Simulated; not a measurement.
# Ti4Pr4Ge4, PBE: a self-consistent calculation at fixed positions

Program: an electronic-structure code (development build), plane waves with its own PAW datasets. The cell is strained, with displaced atoms. It was generated, and needn't be a real material.

## Input

Lengths are in Å, energies in eV and positions fractional. Keys for the starting density, mixing and convergence are left out.

```yaml
crystal:
  lattice:
    - [8.032867, 0.026506, 0.011467]
    - [0.013253, 3.971873, -0.007544]
    - [4.027396, -0.001172, 7.602637]
  atoms:
    - { symbol: Ti, position: [0.372926, 0.25035, 0.004868] }
    - { symbol: Ti, position: [0.864011, 0.213834, 0.002025] }
    - { symbol: Ti, position: [0.11781, 0.708021, 0.997316] }
    - { symbol: Ti, position: [0.622082, 0.743217, 0.992015] }
    - { symbol: Pr, position: [0.313026, 0.286209, 0.652448] }
    - { symbol: Pr, position: [0.779277, 0.262529, 0.663974] }
    - { symbol: Pr, position: [0.215253, 0.780149, 0.343036] }
    - { symbol: Pr, position: [0.709148, 0.791613, 0.351022] }
    - { symbol: Ge, position: [0.006385, 0.249661, 0.200696] }
    - { symbol: Ge, position: [0.513395, 0.237514, 0.235895] }
    - { symbol: Ge, position: [0.494631, 0.725849, 0.767415] }
    - { symbol: Ge, position: [0.993354, 0.760478, 0.753571] }
kpoints:
  mp_grid: { grid: [3, 5, 3], shift: [0.0, 0.0, 0.0] }
magnetization:
  spin_polarized: false
scf:
  occupations: { method: fermi_dirac }
  lower_state_search: "off"
hamiltonian:
  pseudopotentials: { kind: paw }
  xc: pbe
basis:
  ecutwfc: 420
```

## Result

- Free energy: -54920.8223 eV per cell, -4576.7352 eV per atom (its zero depends on the PAW datasets)
- Energy extrapolated to zero smearing: -54919.9903 eV per cell
- Valence electrons: 156
- k-points at the start of the run: 23
- Spin: not polarised

Electrons near each atom are the smooth valence density's integral over a sphere (radii in Å: Ti 1.40, Pr 1.40, Ge 1.40). The spheres may overlap, only waves up to 11 Å⁻¹ are summed, and the values aren't ionic charges.

| Atom | Electrons |
|---|---|
| Ti 1 | 11.09 |
| Ti 2 | 11.12 |
| Ti 3 | 11.12 |
| Ti 4 | 11.07 |
| Pr 5 | 10.57 |
| Pr 6 | 10.57 |
| Pr 7 | 10.51 |
| Pr 8 | 10.57 |
| Ge 9 | 13.43 |
| Ge 10 | 13.32 |
| Ge 11 | 13.40 |
| Ge 12 | 13.22 |

Long-wave Fourier components of the smooth valence density, as its integral over the cell times exp(-iG·r), in electrons:

| h k l | d, Å | Re | Im |
|---|---|---|---|
| 0 0 1 | 7.597 | 25.8 | 1.27 |
| 1 0 1 | 7.110 | 1.95 | -0.58 |
| 1 0 0 | 7.093 | -2.87 | 1.89 |
| 1 0 2 | 4.290 | 0.87 | -6.23 |
| 1 0 -1 | 4.279 | 3.57 | 1.07 |
| 2 0 1 | 4.016 | 4.22 | 0.42 |
| 0 1 0 | 3.972 | 0.33 | -0.38 |
| 0 0 2 | 3.798 | -18.4 | -4.72 |
| 2 0 2 | 3.555 | -17.6 | -6.27 |
| 2 0 0 | 3.546 | 18.3 | 0.04 |
| 0 1 -1 | 3.525 | 18.8 | 2.98 |
| 0 1 1 | 3.514 | -21.5 | -9.29 |
| 1 1 0 | 3.477 | 2.64 | 5.68 |
| 1 1 1 | 3.474 | -1.12 | 1.72 |

This state isn't known to be the ground state.
